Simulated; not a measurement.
# B4Lu2, PBE: a self-consistent calculation at fixed positions

Program: an electronic-structure code (development build), plane waves with its own PAW datasets. The cell is disordered. It was generated, and needn't be a real material.

## Input

Lengths are in Å, energies in eV and positions fractional. Keys for the starting density, mixing and convergence are left out.

```yaml
crystal:
  lattice:
    - [3.89207, 0.174854, -0.532239]
    - [-0.48504, 4.821275, 0.076026]
    - [-1.127734, 0.871655, 3.81879]
  atoms:
    - { symbol: B, position: [0.459451, 0.113331, 0.485587] }
    - { symbol: B, position: [0.831677, 0.973199, 0.441489] }
    - { symbol: B, position: [0.545236, 0.467349, 0.313449] }
    - { symbol: B, position: [0.802803, 0.359215, 0.097774] }
    - { symbol: Lu, position: [0.169603, 0.400787, 0.733211] }
    - { symbol: Lu, position: [0.080548, 0.829506, 0.07901] }
kpoints:
  mp_grid: { grid: [5, 4, 5], shift: [0.0, 0.5, 0.5] }
magnetization:
  spin_polarized: false
scf:
  occupations: { method: fermi_dirac }
  lower_state_search: "off"
hamiltonian:
  pseudopotentials: { kind: paw }
  xc: pbe
basis:
  ecutwfc: 420
```

## Result

- Free energy: -30084.3836 eV per cell, -5014.0639 eV per atom (its zero depends on the PAW datasets)
- Energy extrapolated to zero smearing: -30084.3387 eV per cell
- Valence electrons: 62
- k-points at the start of the run: 50
- Spin: not polarised

Electrons near each atom are the smooth valence density's integral over a sphere (radii in Å: B 1.15, Lu 1.40). The spheres may overlap, only waves up to 11 Å⁻¹ are summed, and the values aren't ionic charges.

| Atom | Electrons |
|---|---|
| B 1 | 2.98 |
| B 2 | 2.96 |
| B 3 | 3.18 |
| B 4 | 2.99 |
| Lu 5 | 23.51 |
| Lu 6 | 23.45 |

Long-wave Fourier components of the smooth valence density, as the integral over the cell of the density times exp(-iG·r), in electrons:

| h k l | d, Å | Re | Im |
|---|---|---|---|
| 0 1 0 | 4.680 | -6.78 | 2.96 |
| 0 0 1 | 3.629 | 12.0 | 6.34 |
| 1 0 0 | 3.615 | 23.9 | -22.5 |
| 0 1 1 | 3.301 | 23.4 | -2.40 |
| 1 0 -1 | 3.279 | 1.60 | -8.09 |
| 1 -1 -1 | 2.955 | 23.7 | -18.2 |
| 1 1 0 | 2.930 | 0.33 | 17.0 |
| 1 -1 0 | 2.796 | 1.92 | -1.17 |
| 0 1 -1 | 2.570 | -9.05 | 28.0 |
| 1 1 -1 | 2.478 | 16.1 | 25.4 |
| 0 2 0 | 2.340 | -1.53 | 26.6 |
| 0 2 1 | 2.243 | -15.1 | 17.0 |
| 1 0 1 | 2.172 | 19.8 | -3.12 |
| 1 1 1 | 2.122 | 9.22 | -13.6 |

This state isn't known to be the ground state.
